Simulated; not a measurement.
# MgSe, r2SCAN: a self-consistent calculation at fixed positions

Program: an electronic-structure code (development build), plane waves with its own PAW datasets. The cell is a known structure type with other elements put in, then strained and with its atoms displaced. It was generated, and needn't be a real material.

## Input

Lengths are in Å, energies in eV and positions fractional. Keys for the starting density, mixing and convergence are left out.

```yaml
crystal:
  lattice:
    - [-0.002595, 2.741173, 2.741665]
    - [2.723108, 0.007337, 2.731733]
    - [2.739578, 2.747711, -0.009133]
  atoms:
    - { symbol: Mg, position: [0.968184, 0.040184, 0.00473] }
    - { symbol: Se, position: [0.495452, 0.512901, 0.498216] }
kpoints:
  mp_grid: { grid: [6, 6, 6], shift: [0.0, 0.5, 0.5] }
magnetization:
  spin_polarized: false
scf:
  occupations: { method: fermi_dirac }
  lower_state_search: "off"
hamiltonian:
  pseudopotentials: { kind: paw }
  xc: r2scan
basis:
  ecutwfc: 500
```

## Result

- Free energy: -7407.4428 eV per cell, -3703.7214 eV per atom (its zero depends on the PAW datasets)
- Energy extrapolated to zero smearing: -7407.4428 eV per cell
- Valence electrons: 26
- k-points at the start of the run: 108
- Spin: not polarised

Electrons near each atom are the smooth valence density's integral over a sphere (radii in Å: Mg 1.40, Se 1.40). The spheres may overlap, only waves up to 11 Å⁻¹ are summed, and the values aren't ionic charges.

| Atom | Electrons |
|---|---|
| Mg 1 | 8.85 |
| Se 2 | 15.25 |

Long-wave Fourier components of the smooth valence density, as its integral over the cell times exp(-iG·r), in electrons:

| h k l | d, Å | Re | Im |
|---|---|---|---|
| 0 0 1 | 3.174 | -4.18 | -0.35 |
| 1 0 0 | 3.164 | -4.30 | 1.13 |
| 1 1 1 | 3.160 | -4.17 | -0.13 |
| 0 1 0 | 3.149 | -4.33 | -0.90 |
| 1 1 0 | 2.741 | 17.0 | -0.89 |
| 1 0 1 | 2.741 | 16.9 | 1.56 |
| 0 1 1 | 2.733 | 16.7 | -2.60 |
| 1 0 -1 | 1.942 | 13.0 | 1.42 |
| 1 1 2 | 1.940 | 13.1 | -0.86 |
| 2 1 1 | 1.938 | 13.1 | 0.57 |
| 0 1 -1 | 1.938 | 13.0 | -1.94 |
| 1 -1 0 | 1.930 | 12.5 | 3.28 |
| 1 2 1 | 1.929 | 12.7 | -2.76 |
| 1 1 -1 | 1.656 | -1.21 | 0.29 |

This state isn't known to be the ground state.
